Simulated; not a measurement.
# Tm2H4, PBE: a self-consistent calculation at fixed positions

Program: an electronic-structure code (development build), plane waves with its own PAW datasets. The cell is strained, with displaced atoms. It was generated, and needn't be a real material.

## Input

Lengths are in Å, energies in eV and positions fractional. Keys for the starting density, mixing and convergence are left out.

```yaml
crystal:
  lattice:
    - [-5.051282, 2.486893, 2.595921]
    - [2.517121, 0.005132, 2.57375]
    - [2.543771, 2.54467, -0.021518]
  atoms:
    - { symbol: Tm, position: [0.976054, 0.025952, 0.023142] }
    - { symbol: Tm, position: [0.520506, 0.461367, 0.50901] }
    - { symbol: H, position: [0.159424, 0.411399, 0.364494] }
    - { symbol: H, position: [0.596288, 0.882554, 0.90441] }
    - { symbol: H, position: [0.430883, 0.188558, 0.150969] }
    - { symbol: H, position: [0.882964, 0.688427, 0.6179] }
kpoints:
  mp_grid: { grid: [3, 6, 6], shift: [0.5, 0.5, 0.5] }
magnetization:
  spin_polarized: false
scf:
  occupations: { method: fermi_dirac }
  lower_state_search: "off"
hamiltonian:
  pseudopotentials: { kind: paw }
  xc: pbe
basis:
  ecutwfc: 420
```

## Result

- Free energy: -25888.8355 eV per cell, -4314.8059 eV per atom (its zero depends on the PAW datasets)
- Energy extrapolated to zero smearing: -25888.4740 eV per cell
- Valence electrons: 50
- k-points at the start of the run: 54
- Spin: not polarised

Electrons near each atom are the smooth valence density's integral over a sphere (radii in Å: Tm 1.40, H 0.66). The spheres may overlap, only waves up to 11 Å⁻¹ are summed, and the values aren't ionic charges.

| Atom | Electrons |
|---|---|
| Tm 1 | 20.94 |
| Tm 2 | 21.09 |
| H 3 | 0.69 |
| H 4 | 0.73 |
| H 5 | 0.72 |
| H 6 | 0.72 |

Long-wave Fourier components of the smooth valence density, as its integral over the cell times exp(-iG·r), in electrons:

| h k l | d, Å | Re | Im |
|---|---|---|---|
| 1 0 0 | 5.857 | -0.53 | 5.66 |
| 0 1 0 | 3.101 | 0.19 | -6.38 |
| 0 0 1 | 3.075 | -0.10 | -1.69 |
| 1 -1 -1 | 3.056 | -1.18 | 12.1 |
| 1 0 -1 | 2.970 | 30.4 | 3.36 |
| 0 1 1 | 2.937 | 29.8 | -1.75 |
| 2 0 0 | 2.929 | 30.4 | 0.56 |
| 1 -1 0 | 2.928 | 29.4 | -0.80 |
| 1 1 0 | 2.584 | 26.2 | 2.46 |
| 1 0 1 | 2.529 | 25.4 | -2.10 |
| 2 -1 -1 | 2.528 | 21.8 | 1.76 |
| 2 0 -1 | 2.361 | -0.36 | 8.17 |
| 1 1 1 | 2.337 | 0.30 | -2.95 |
| 2 -1 0 | 2.309 | 0.78 | 12.3 |

This state isn't known to be the ground state.
